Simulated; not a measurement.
# Pr2Ti2S2O5, PBE: a self-consistent calculation at fixed positions

Program: an electronic-structure code (development build), plane waves with its own PAW datasets. The cell is strained, with displaced atoms. It was generated, and needn't be a real material.

## Input

Lengths are in Å, energies in eV and positions fractional. Keys for the starting density, mixing and convergence are left out.

```yaml
crystal:
  lattice:
    - [0.075713, 4.008323, -0.070991]
    - [4.02106, 0.075713, 0.004604]
    - [2.034689, 2.253249, -11.66635]
  atoms:
    - { symbol: Pr, position: [0.308312, 0.373154, 0.318219] }
    - { symbol: Pr, position: [0.640765, 0.696316, 0.658999] }
    - { symbol: Ti, position: [0.098059, 0.109998, 0.842482] }
    - { symbol: Ti, position: [0.925439, 0.86228, 0.173103] }
    - { symbol: S, position: [0.22909, 0.222568, 0.594294] }
    - { symbol: S, position: [0.811653, 0.855631, 0.404454] }
    - { symbol: O, position: [0.635116, 0.039552, 0.847711] }
    - { symbol: O, position: [0.064863, 0.624237, 0.796306] }
    - { symbol: O, position: [0.407775, 0.847168, 0.213571] }
    - { symbol: O, position: [0.916075, 0.43075, 0.177307] }
    - { symbol: O, position: [0.010542, 0.945173, 0.01475] }
kpoints:
  mp_grid: { grid: [5, 5, 2], shift: [0.5, 0.0, 0.5] }
magnetization:
  spin_polarized: false
scf:
  occupations: { method: fermi_dirac }
  lower_state_search: "off"
hamiltonian:
  pseudopotentials: { kind: paw }
  xc: pbe
basis:
  ecutwfc: 420
```

## Result

- Free energy: -23524.7415 eV per cell, -2138.6129 eV per atom (its zero depends on the PAW datasets)
- Energy extrapolated to zero smearing: -23524.2578 eV per cell
- Valence electrons: 92
- k-points at the start of the run: 25
- Spin: not polarised

Electrons near each atom are the smooth valence density's integral over a sphere (radii in Å: Pr 1.40, Ti 1.40, S 1.32, O 0.95). The spheres may overlap, only waves up to 11 Å⁻¹ are summed, and the values aren't ionic charges.

| Atom | Electrons |
|---|---|
| Pr 1 | 10.52 |
| Pr 2 | 10.34 |
| Ti 3 | 11.21 |
| Ti 4 | 12.05 |
| S 5 | 5.37 |
| S 6 | 5.39 |
| O 7 | 5.60 |
| O 8 | 5.62 |
| O 9 | 5.75 |
| O 10 | 5.73 |
| O 11 | 5.61 |

Long-wave Fourier components of the smooth valence density, as its integral over the cell times exp(-iG·r), in electrons:

| h k l | d, Å | Re | Im |
|---|---|---|---|
| 0 0 1 | 11.627 | 5.57 | -2.54 |
| 0 0 2 | 5.814 | -26.1 | -0.11 |
| 1 0 1 | 3.970 | 13.5 | -0.70 |
| 0 1 0 | 3.962 | 11.7 | 8.34 |
| 0 1 1 | 3.958 | 15.5 | 4.90 |
| 1 0 0 | 3.923 | 15.5 | -1.27 |
| 0 0 3 | 3.876 | -12.4 | 7.31 |
| 1 0 2 | 3.611 | 9.76 | 2.69 |
| 0 1 -1 | 3.573 | 8.72 | -2.40 |
| 0 1 2 | 3.563 | 19.2 | 0.80 |
| 1 0 -1 | 3.507 | 15.1 | 2.33 |
| 1 0 3 | 3.090 | -9.34 | -9.82 |
| 0 1 -2 | 3.046 | -7.06 | -8.86 |
| 0 1 3 | 3.036 | -5.16 | 2.11 |

This state isn't known to be the ground state.
